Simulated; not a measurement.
# EuCl2, r2SCAN: a self-consistent calculation at fixed positions

Program: an electronic-structure code (development build), plane waves with its own PAW datasets. The cell is a known structure type with other elements put in, at an estimated volume. It was generated, and needn't be a real material.

## Input

Lengths are in Å, energies in eV and positions fractional. Keys for the starting density, mixing and convergence are left out.

```yaml
crystal:
  lattice:
    - [0.0, 3.44911512, 3.44911512]
    - [3.44911512, 0.0, 3.44911512]
    - [3.44911512, 3.44911512, 0.0]
  atoms:
    - { symbol: Eu, position: [0.0, 0.0, 0.0], spin: 7.0 }
    - { symbol: Cl, position: [0.25, 0.25, 0.25] }
    - { symbol: Cl, position: [0.75, 0.75, 0.75] }
kpoints:
  mp_grid: { grid: [5, 5, 5], shift: [0.0, 0.0, 0.0] }
magnetization:
  spin_polarized: true
scf:
  occupations: { method: fermi_dirac, width: 0.0174 }
hamiltonian:
  pseudopotentials: { kind: paw }
  xc: r2scan
basis:
  ecutwfc: 500
```

## Result

- Free energy: -10955.4927 eV per cell, -3651.8309 eV per atom (its zero depends on the PAW datasets)
- Energy extrapolated to zero smearing: -10955.4927 eV per cell
- Valence electrons: 31
- k-points at the start of the run: 10
- Spin: collinear
- Total spin moment of the cell: about 7.0 μB

Electrons near each atom are the smooth valence density's integral over a sphere (radii in Å: Eu 1.40, Cl 1.28). The spheres may overlap, only waves up to 11 Å⁻¹ are summed, and the values aren't ionic charges. The spin moments are the program's own, from other spheres that don't overlap.

| Atom | Electrons | Spin moment, μB |
|---|---|---|
| Eu 1 | 14.78 | 6.90 |
| Cl 2 | 6.29 | -0.02 |
| Cl 3 | 6.29 | -0.02 |

Long-wave Fourier components of the smooth valence density, as the integral over the cell of the density times exp(-iG·r), in electrons:

| h k l | d, Å | Re | Im |
|---|---|---|---|
| 0 1 0 | 3.983 | 11.9 | 0.00 |
| 1 0 0 | 3.983 | 11.9 | 0.00 |
| 0 0 1 | 3.983 | 11.9 | 0.00 |
| 1 1 1 | 3.983 | 11.9 | 0.00 |
| 0 1 1 | 3.449 | 2.44 | 0.00 |
| 1 0 1 | 3.449 | 2.44 | 0.00 |
| 1 1 0 | 3.449 | 2.44 | 0.00 |
| 1 -1 0 | 2.439 | 12.9 | 0.00 |
| 0 1 -1 | 2.439 | 12.9 | 0.00 |
| 1 0 -1 | 2.439 | 12.9 | 0.00 |
| 1 2 1 | 2.439 | 12.9 | 0.00 |
| 2 1 1 | 2.439 | 12.9 | 0.00 |
| 1 1 2 | 2.439 | 12.9 | 0.00 |
| 1 2 0 | 2.080 | 6.49 | 0.00 |

This state isn't known to be the ground state.
